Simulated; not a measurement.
# WBa2ZnO6, a composed functional: a self-consistent calculation at fixed positions

Program: an electronic-structure code (development build), plane waves with its own PAW datasets. The cell is a slab in vacuum. It was generated, and needn't be a real material.

## Input

Lengths are in Å, energies in eV and positions fractional. Keys for the starting density, mixing and convergence are left out.

```yaml
crystal:
  lattice:
    - [5.630367, 0.0, 0.0]
    - [2.983989, 5.12225, 0.0]
    - [0.0, 0.0, 20.51177369]
  atoms:
    - { symbol: W, position: [0.148964, 0.100423, 0.47783023] }
    - { symbol: Ba, position: [0.476947, 0.424703, 0.5372294] }
    - { symbol: Ba, position: [0.802435, 0.777777, 0.42128519] }
    - { symbol: Zn, position: [0.817845, 0.761714, 0.58560385] }
    - { symbol: O, position: [0.413944, 0.973309, 0.53561295] }
    - { symbol: O, position: [0.291185, 0.294521, 0.42592946] }
    - { symbol: O, position: [0.830908, 0.268332, 0.41439615] }
    - { symbol: O, position: [0.963305, 0.966202, 0.524443] }
    - { symbol: O, position: [0.998039, 0.382673, 0.53199475] }
    - { symbol: O, position: [0.294218, 0.831331, 0.42455485] }
kpoints:
  mp_grid: { grid: [4, 4, 1], shift: [0.5, 0.0, 0.0] }
magnetization:
  spin_polarized: false
scf:
  occupations: { method: fermi_dirac }
  lower_state_search: "off"
hamiltonian:
  pseudopotentials: { kind: paw }
  xc: { exchange: { rpw86: 0.68, rpbe: 0.32 }, correlation: pbe }
efield:
  axis: 3
  dipole_correction: true
basis:
  ecutwfc: 420
```

## Result

- Free energy: -29195.4746 eV per cell, -2919.5475 eV per atom (its zero depends on the PAW datasets)
- Energy extrapolated to zero smearing: -29195.3835 eV per cell
- Valence electrons: 82
- k-points at the start of the run: 8
- Spin: not polarised

Electrons near each atom are the smooth valence density's integral over a sphere (radii in Å: W 1.40, Ba 1.40, Zn 1.40, O 0.95). The spheres may overlap, only waves up to 11 Å⁻¹ are summed, and the values aren't ionic charges.

| Atom | Electrons |
|---|---|
| W 1 | 14.33 |
| Ba 2 | 7.35 |
| Ba 3 | 7.34 |
| Zn 4 | 10.99 |
| O 5 | 5.84 |
| O 6 | 5.60 |
| O 7 | 5.54 |
| O 8 | 5.77 |
| O 9 | 5.78 |
| O 10 | 5.79 |

Long-wave Fourier components of the smooth valence density, as its integral over the cell times exp(-iG·r), in electrons:

| h k l | d, Å | Re | Im |
|---|---|---|---|
| 0 0 1 | 20.512 | -75.2 | -3.31 |
| 0 0 2 | 10.256 | 57.0 | 5.11 |
| 0 0 3 | 6.837 | -33.1 | -4.49 |
| 0 0 4 | 5.128 | 10.0 | 1.48 |
| 0 1 0 | 5.122 | 12.0 | -0.40 |
| 1 1 0 | 5.002 | -8.87 | -8.19 |
| 0 1 1 | 4.970 | -16.8 | 0.02 |
| 0 1 -1 | 4.970 | -6.34 | 3.07 |
| 1 0 0 | 4.865 | 12.1 | -1.48 |
| 1 1 1 | 4.860 | 3.19 | 4.59 |
| 1 1 -1 | 4.860 | 11.8 | 12.3 |
| 1 0 1 | 4.734 | -16.1 | 2.73 |
| 1 0 -1 | 4.734 | -6.31 | 2.89 |
| 0 1 2 | 4.582 | 19.2 | -1.73 |

This state isn't known to be the ground state.
